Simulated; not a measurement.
# WOBr4, RPBE with spin-orbit coupling: a self-consistent calculation at fixed positions

Program: an electronic-structure code (development build), plane waves with its own PAW datasets. The cell is a known structure type with other elements put in, then strained and with its atoms displaced. It was generated, and needn't be a real material.

## Input

Lengths are in Å, energies in eV and positions fractional. Keys for the starting density, mixing and convergence are left out.

```yaml
crystal:
  lattice:
    - [-0.053467, 0.02823, 4.309948]
    - [4.461083, -4.598765, 2.068266]
    - [4.349164, 4.433378, -2.181759]
  atoms:
    - { symbol: W, position: [0.997056, 0.00618, 0.998864] }
    - { symbol: O, position: [0.553981, 0.009873, 0.006445] }
    - { symbol: Br, position: [0.354773, 0.7865, 0.346027] }
    - { symbol: Br, position: [0.119772, 0.69533, 0.804613] }
    - { symbol: Br, position: [0.806608, 0.201003, 0.660817] }
    - { symbol: Br, position: [0.006859, 0.319922, 0.20996] }
kpoints:
  mp_grid: { grid: [5, 3, 3], shift: [0.0, 0.0, 0.0] }
magnetization:
  noncollinear: true
  spin_orbit: true
scf:
  occupations: { method: fermi_dirac }
hamiltonian:
  pseudopotentials: { kind: paw_fr }
  xc: rpbe
basis:
  ecutwfc: 420
```

## Result

- Free energy: -22152.7176 eV per cell, -3692.1196 eV per atom (its zero depends on the PAW datasets)
- Energy extrapolated to zero smearing: -22152.7157 eV per cell
- Valence electrons: 48
- k-points at the start of the run: 23
- Spin: spinor wavefunctions, with every site's spin moment under 0.01 μB

Electrons near each atom are the smooth valence density's integral over a sphere (radii in Å: W 1.40, O 0.95, Br 1.40). The spheres may overlap, only waves up to 11 Å⁻¹ are summed, and the values aren't ionic charges.

| Atom | Electrons |
|---|---|
| W 1 | 12.42 |
| O 2 | 5.56 |
| Br 3 | 6.04 |
| Br 4 | 6.17 |
| Br 5 | 6.08 |
| Br 6 | 6.14 |

Long-wave Fourier components of the smooth valence density, as the integral over the cell of the density times exp(-iG·r), in electrons:

| h k l | d, Å | Re | Im |
|---|---|---|---|
| 0 1 0 | 6.431 | 16.1 | -0.45 |
| 0 0 1 | 6.199 | 14.2 | -0.21 |
| 0 1 -1 | 4.528 | 13.4 | -1.19 |
| 0 1 1 | 4.402 | 11.9 | 0.11 |
| 1 0 0 | 3.910 | 10.3 | -0.52 |
| 1 0 -1 | 3.909 | 10.5 | -1.70 |
| 1 1 -1 | 3.872 | 10.2 | -0.84 |
| 1 1 0 | 3.833 | 10.7 | -1.40 |
| 0 2 0 | 3.216 | 2.06 | -1.12 |
| 0 0 2 | 3.100 | 4.38 | 0.34 |
| 1 -1 0 | 3.000 | -5.47 | 5.89 |
| 1 -1 -1 | 2.981 | 1.01 | 1.17 |
| 1 2 -1 | 2.932 | -5.14 | 5.02 |
| 1 1 -2 | 2.919 | 2.12 | 1.72 |

This state isn't known to be the ground state.
